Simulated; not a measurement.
# C4NH6I, a composed functional: a self-consistent calculation at fixed positions

Program: an electronic-structure code (development build), plane waves with its own PAW datasets. The system is an isolated atom, molecule or cluster in a periodic box.

## Input

Lengths are in Å, energies in eV and positions fractional. Keys for the starting density, mixing and convergence are left out.

```yaml
crystal:
  lattice:
    - [15.45513, 0.0, 0.0]
    - [0.0, 13.129718, 0.0]
    - [0.0, 0.0, 15.975044]
  atoms:
    - { symbol: C, position: [0.545390247, 0.533046416, 0.389704783] }
    - { symbol: C, position: [0.495981549, 0.498343854, 0.456726695] }
    - { symbol: C, position: [0.448217784, 0.4713357, 0.51438318] }
    - { symbol: "N", position: [0.3947491, 0.431324441, 0.58293452] }
    - { symbol: C, position: [0.364649979, 0.518605441, 0.633092337] }
    - { symbol: H, position: [0.517055907, 0.527713477, 0.319092613] }
    - { symbol: I, position: [0.67017304, 0.448811066, 0.386475687] }
    - { symbol: H, position: [0.561359084, 0.611757194, 0.396248304] }
    - { symbol: H, position: [0.426104918, 0.388242806, 0.618343994] }
    - { symbol: H, position: [0.432733591, 0.564411129, 0.65401746] }
    - { symbol: H, position: [0.32982696, 0.501864636, 0.680907387] }
    - { symbol: H, position: [0.334775456, 0.5810667, 0.596179019] }
kpoints:
  mp_grid: { grid: [1, 1, 1], shift: [0.0, 0.0, 0.0] }
magnetization:
  spin_polarized: false
scf:
  occupations: { method: fermi_dirac }
  lower_state_search: "off"
hamiltonian:
  pseudopotentials: { kind: paw }
  xc: { exchange: b88, correlation: lda }
basis:
  ecutwfc: 420
```

## Result

- Free energy: -9111.6718 eV per cell, -759.3060 eV per atom (its zero depends on the PAW datasets)
- Energy extrapolated to zero smearing: -9111.6718 eV per cell
- Valence electrons: 44
- k-points at the start of the run: 1
- Spin: not polarised

Electrons near each atom are the smooth valence density's integral over a sphere (radii in Å: C 1.06, N 1.02, H 0.66, I 1.40). The spheres may overlap, only waves up to 11 Å⁻¹ are summed, and the values aren't ionic charges.

| Atom | Electrons |
|---|---|
| C 1 | 4.44 |
| C 2 | 4.68 |
| C 3 | 4.51 |
| N 4 | 5.50 |
| C 5 | 4.65 |
| H 6 | 0.75 |
| I 7 | 15.09 |
| H 8 | 0.91 |
| H 9 | 1.14 |
| H 10 | 0.74 |
| H 11 | 1.07 |
| H 12 | 0.87 |

Long-wave Fourier components of the smooth valence density, as its integral over the cell times exp(-iG·r), in electrons:

| h k l | d, Å | Re | Im |
|---|---|---|---|
| 0 0 1 | 15.975 | -33.9 | -7.38 |
| 1 0 0 | 15.455 | -30.4 | 6.36 |
| 0 1 0 | 13.130 | -40.6 | -5.77 |
| 1 0 1 | 11.108 | 39.8 | -0.71 |
| 1 0 -1 | 11.108 | 8.06 | -8.36 |
| 0 1 1 | 10.143 | 29.5 | 11.6 |
| 0 1 -1 | 10.143 | 33.1 | -2.10 |
| 1 1 0 | 10.006 | 31.2 | -2.87 |
| 1 -1 0 | 10.006 | 24.9 | -8.77 |
| 1 1 1 | 8.480 | -38.6 | -4.85 |
| 1 1 -1 | 8.480 | -9.79 | 7.96 |
| 1 -1 1 | 8.480 | -34.8 | 5.95 |
| 1 -1 -1 | 8.480 | -5.31 | 7.66 |
| 0 0 2 | 7.987 | 11.0 | 10.8 |

This state isn't known to be the ground state.
